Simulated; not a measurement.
# Bi2O6, a composed functional: a self-consistent calculation at fixed positions

Program: an electronic-structure code (development build), plane waves with its own PAW datasets. The cell is a known structure type with other elements put in, at an estimated volume. It was generated, and needn't be a real material.

## Input

Lengths are in Å, energies in eV and positions fractional. Keys for the starting density, mixing and convergence are left out.

```yaml
crystal:
  lattice:
    - [2.43596, 3.671164, 0.0]
    - [2.43596, -3.671164, 0.0]
    - [0.0, 0.0, -7.145483]
  atoms:
    - { symbol: Bi, position: [0.2138, 0.7862, 0.75] }
    - { symbol: Bi, position: [0.7862, 0.2138, 0.25] }
    - { symbol: O, position: [0.6004, 0.7056, 0.75] }
    - { symbol: O, position: [0.7056, 0.6004, 0.25] }
    - { symbol: O, position: [0.0338, 0.4458, 0.9315] }
    - { symbol: O, position: [0.0338, 0.4458, 0.5685] }
    - { symbol: O, position: [0.4458, 0.0338, 0.0685] }
    - { symbol: O, position: [0.4458, 0.0338, 0.4315] }
kpoints:
  mp_grid: { grid: [5, 5, 3], shift: [0.0, 0.0, 0.5] }
magnetization:
  spin_polarized: false
scf:
  occupations: { method: gaussian, width: 0.0453 }
  lower_state_search: "off"
hamiltonian:
  pseudopotentials: { kind: paw }
  xc: { exchange: { b88: 0.28, slater: 0.72 }, correlation: vwn5 }
basis:
  ecutwfc: 420
```

## Result

- Free energy: -27775.3299 eV per cell, -3471.9162 eV per atom (its zero depends on the PAW datasets)
- Energy extrapolated to zero smearing: -27775.3213 eV per cell
- Valence electrons: 66
- k-points at the start of the run: 18
- Spin: not polarised

Electrons near each atom are the smooth valence density's integral over a sphere (radii in Å: Bi 1.40, O 0.95). The spheres may overlap, only waves up to 11 Å⁻¹ are summed, and the values aren't ionic charges.

| Atom | Electrons |
|---|---|
| Bi 1 | 13.46 |
| Bi 2 | 13.46 |
| O 3 | 5.55 |
| O 4 | 5.55 |
| O 5 | 5.52 |
| O 6 | 5.52 |
| O 7 | 5.52 |
| O 8 | 5.52 |

Long-wave Fourier components of the smooth valence density, as its integral over the cell times exp(-iG·r), in electrons:

| h k l | d, Å | Re | Im |
|---|---|---|---|
| 0 1 0 | 4.059 | -0.77 | 2.41 |
| 1 0 0 | 4.059 | -0.77 | 2.41 |
| 1 -1 0 | 3.671 | -25.6 | 0.00 |
| 0 0 2 | 3.573 | -15.1 | 0.00 |
| 0 1 1 | 3.530 | -18.8 | -5.15 |
| 0 1 -1 | 3.530 | 18.8 | 5.15 |
| 1 0 1 | 3.530 | 18.8 | 5.15 |
| 1 0 -1 | 3.530 | -18.8 | -5.15 |
| 1 -1 1 | 3.265 | -2.40 | 0.00 |
| 1 -1 -1 | 3.265 | 2.40 | 0.00 |
| 0 1 2 | 2.682 | 1.35 | -9.18 |
| 0 1 -2 | 2.682 | 1.35 | -9.18 |
| 1 0 2 | 2.682 | 1.35 | -9.18 |
| 1 0 -2 | 2.682 | 1.35 | -9.18 |

This state isn't known to be the ground state.
